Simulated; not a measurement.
# Tb2Si2O7, a composed functional: a self-consistent calculation at fixed positions

Program: an electronic-structure code (development build), plane waves with its own PAW datasets. The cell is a known structure type with other elements put in, at an estimated volume. It was generated, and needn't be a real material.

## Input

Lengths are in Å, energies in eV and positions fractional. Keys for the starting density, mixing and convergence are left out.

```yaml
crystal:
  lattice:
    - [3.44116, 4.496103, 0.0]
    - [3.44116, -4.496103, 0.0]
    - [0.996145, 0.0, -4.690522]
  atoms:
    - { symbol: Tb, position: [0.30718, 0.69282, 0.0] }
    - { symbol: Tb, position: [0.69282, 0.30718, 0.0] }
    - { symbol: Si, position: [0.2196, 0.2196, 0.5879] }
    - { symbol: Si, position: [0.7804, 0.7804, 0.4121] }
    - { symbol: O, position: [0.0, 0.0, 0.5] }
    - { symbol: O, position: [0.3832, 0.3832, 0.2844] }
    - { symbol: O, position: [0.6168, 0.6168, 0.7156] }
    - { symbol: O, position: [0.3877, 0.0857, 0.78] }
    - { symbol: O, position: [0.9143, 0.6123, 0.22] }
    - { symbol: O, position: [0.6123, 0.9143, 0.22] }
    - { symbol: O, position: [0.0857, 0.3877, 0.78] }
kpoints:
  mp_grid: { grid: [4, 4, 4], shift: [0.5, 0.5, 0.5] }
magnetization:
  spin_polarized: false
scf:
  occupations: { method: fermi_dirac, width: 0.0163 }
  lower_state_search: standard
hamiltonian:
  pseudopotentials: { kind: paw }
  xc: { exchange: r2scan, correlation: pbesol }
basis:
  ecutwfc: 500
```

## Result

- Free energy: -25217.6170 eV per cell, -2292.5106 eV per atom (its zero depends on the PAW datasets)
- Energy extrapolated to zero smearing: -25217.6170 eV per cell
- Valence electrons: 88
- k-points at the start of the run: 20
- Spin: not polarised

Electrons near each atom are the smooth valence density's integral over a sphere (radii in Å: Tb 1.40, Si 1.40, O 0.95). The spheres may overlap, only waves up to 11 Å⁻¹ are summed, and the values aren't ionic charges.

| Atom | Electrons |
|---|---|
| Tb 1 | 16.86 |
| Tb 2 | 16.86 |
| Si 3 | 6.76 |
| Si 4 | 6.76 |
| O 5 | 5.99 |
| O 6 | 5.92 |
| O 7 | 5.92 |
| O 8 | 5.90 |
| O 9 | 5.90 |
| O 10 | 5.90 |
| O 11 | 5.90 |

Long-wave Fourier components of the smooth valence density, as the integral over the cell of the density times exp(-iG·r), in electrons:

| h k l | d, Å | Re | Im |
|---|---|---|---|
| 0 1 0 | 5.389 | -11.7 | 0.00 |
| 1 0 0 | 5.389 | -11.7 | 0.00 |
| 0 0 1 | 4.691 | 22.5 | 0.00 |
| 1 -1 0 | 4.496 | -8.67 | 0.00 |
| 0 1 1 | 3.871 | -6.70 | 0.00 |
| 1 0 1 | 3.871 | -6.70 | 0.00 |
| 1 1 0 | 3.366 | 9.19 | 0.00 |
| 0 1 -1 | 3.278 | -17.9 | 0.00 |
| 1 0 -1 | 3.278 | -17.9 | 0.00 |
| 1 -1 1 | 3.246 | -28.2 | 0.00 |
| 1 -1 -1 | 3.246 | -28.2 | 0.00 |
| 1 1 1 | 3.051 | 29.0 | 0.00 |
| 1 -2 0 | 2.738 | 15.7 | 0.00 |
| 2 -1 0 | 2.738 | 15.7 | 0.00 |

This state isn't known to be the ground state. Spin polarisation was switched off, and a magnetic state may lie much lower.
